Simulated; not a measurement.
# Mg2Cr4O8, PBEsol: a self-consistent calculation at fixed positions

Program: an electronic-structure code (development build), plane waves with its own PAW datasets. The cell is strained, with displaced atoms. It was generated, and needn't be a real material.

## Input

Lengths are in Å, energies in eV and positions fractional. Keys for the starting density, mixing and convergence are left out.

```yaml
crystal:
  lattice:
    - [0.003303, 4.355556, 4.227029]
    - [4.313089, 0.044389, 4.185943]
    - [4.308, 4.309382, 0.049478]
  atoms:
    - { symbol: Mg, position: [0.097596, 0.108015, 0.135977] }
    - { symbol: Mg, position: [0.902327, 0.888002, 0.838047] }
    - { symbol: Cr, position: [0.506357, 0.472562, 0.491551] }
    - { symbol: Cr, position: [0.982972, 0.499476, 0.524521] }
    - { symbol: Cr, position: [0.492853, 0.517138, 0.045886] }
    - { symbol: Cr, position: [0.484684, 0.020874, 0.516525] }
    - { symbol: O, position: [0.239571, 0.256049, 0.284637] }
    - { symbol: O, position: [0.284082, 0.733336, 0.740358] }
    - { symbol: O, position: [0.265, 0.270889, 0.719792] }
    - { symbol: O, position: [0.753251, 0.262856, 0.774884] }
    - { symbol: O, position: [0.709699, 0.237752, 0.283046] }
    - { symbol: O, position: [0.741167, 0.709355, 0.717382] }
    - { symbol: O, position: [0.294878, 0.71495, 0.246453] }
    - { symbol: O, position: [0.744127, 0.698299, 0.288798] }
kpoints:
  mp_grid: { grid: [4, 4, 4], shift: [0.0, 0.5, 0.0] }
magnetization:
  spin_polarized: false
scf:
  occupations: { method: fermi_dirac, width: 0.0199 }
  lower_state_search: "off"
hamiltonian:
  pseudopotentials: { kind: paw }
  xc: pbesol
basis:
  ecutwfc: 420
```

## Result

- Free energy: -21710.7239 eV per cell, -1550.7660 eV per atom (its zero depends on the PAW datasets)
- Energy extrapolated to zero smearing: -21710.7131 eV per cell
- Valence electrons: 124
- k-points at the start of the run: 32
- Spin: not polarised

Electrons near each atom are the smooth valence density's integral over a sphere (radii in Å: Mg 1.40, Cr 1.40, O 0.95). The spheres may overlap, only waves up to 11 Å⁻¹ are summed, and the values aren't ionic charges.

| Atom | Electrons |
|---|---|
| Mg 1 | 9.54 |
| Mg 2 | 9.61 |
| Cr 3 | 14.24 |
| Cr 4 | 14.26 |
| Cr 5 | 14.34 |
| Cr 6 | 14.06 |
| O 7 | 5.60 |
| O 8 | 5.64 |
| O 9 | 5.74 |
| O 10 | 5.66 |
| O 11 | 5.81 |
| O 12 | 5.77 |
| O 13 | 5.80 |
| O 14 | 5.62 |

Long-wave Fourier components of the smooth valence density, as its integral over the cell times exp(-iG·r), in electrons:

| h k l | d, Å | Re | Im |
|---|---|---|---|
| 1 1 1 | 4.963 | 17.4 | -8.62 |
| 1 0 0 | 4.958 | -14.3 | 0.22 |
| 0 1 0 | 4.894 | -16.1 | -2.73 |
| 0 0 1 | 4.886 | -18.7 | 0.01 |
| 1 0 1 | 4.309 | 1.07 | 3.93 |
| 0 1 1 | 4.309 | 0.39 | 7.24 |
| 1 1 0 | 4.181 | 4.55 | -2.16 |
| 1 -1 0 | 3.048 | 14.5 | -2.86 |
| 1 1 2 | 3.046 | -17.0 | 1.88 |
| 2 1 1 | 3.033 | -13.9 | 8.93 |
| 1 2 1 | 3.004 | -14.8 | 2.95 |
| 1 0 -1 | 2.998 | 14.4 | -6.52 |
| 0 1 -1 | 2.969 | 14.3 | 0.41 |
| 2 1 2 | 2.607 | -28.5 | -0.04 |

This state isn't known to be the ground state.
